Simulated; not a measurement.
# Li2, a composed functional: a self-consistent calculation at fixed positions

Program: an electronic-structure code (development build), plane waves with its own PAW datasets. The system is an isolated atom, molecule or cluster in a periodic box.

## Input

Lengths are in Å, energies in eV and positions fractional. Keys for the starting density, mixing and convergence are left out.

```yaml
crystal:
  lattice:
    - [12.311329, 0.0, 0.0]
    - [0.0, 11.15069, 0.0]
    - [0.0, 0.0, 11.99515]
  atoms:
    - { symbol: Li, position: [0.307024, 0.179083, 0.034432] }
    - { symbol: Li, position: [0.355502, 0.980533, 0.945481] }
kpoints:
  mp_grid: { grid: [1, 1, 1], shift: [0.0, 0.0, 0.0] }
magnetization:
  spin_polarized: false
scf:
  occupations: { method: gaussian, width: 0.0401 }
  lower_state_search: "off"
hamiltonian:
  pseudopotentials: { kind: paw }
  xc: { exchange: r2scan, correlation: pbesol }
basis:
  ecutwfc: 500
```

## Result

- Free energy: -408.8316 eV per cell, -204.4158 eV per atom (its zero depends on the PAW datasets)
- Energy extrapolated to zero smearing: -408.8316 eV per cell
- Valence electrons: 6
- k-points at the start of the run: 1
- Spin: not polarised

Electrons near each atom are the smooth valence density's integral over a sphere (radii in Å: Li 1.40). The spheres may overlap, only waves up to 11 Å⁻¹ are summed, and the values aren't ionic charges.

| Atom | Electrons |
|---|---|
| Li 1 | 2.30 |
| Li 2 | 2.30 |

Long-wave Fourier components of the smooth valence density, as its integral over the cell times exp(-iG·r), in electrons:

| h k l | d, Å | Re | Im |
|---|---|---|---|
| 1 0 0 | 12.311 | -2.72 | -4.85 |
| 0 0 1 | 11.995 | 5.42 | 0.34 |
| 0 1 0 | 11.151 | 4.17 | -2.29 |
| 1 0 1 | 8.591 | -2.26 | -4.72 |
| 1 0 -1 | 8.591 | -2.66 | -4.12 |
| 1 1 0 | 8.265 | -4.05 | -2.53 |
| 1 -1 0 | 8.265 | -0.04 | -4.07 |
| 0 1 1 | 8.167 | 3.33 | -1.56 |
| 0 1 -1 | 8.167 | 4.19 | -2.65 |
| 1 1 1 | 6.806 | -3.16 | -2.27 |
| 1 1 -1 | 6.806 | -4.28 | -2.31 |
| 1 -1 1 | 6.806 | 0.24 | -4.46 |
| 1 -1 -1 | 6.806 | -0.21 | -2.95 |
| 2 0 0 | 6.156 | -2.41 | 3.93 |

This state isn't known to be the ground state.
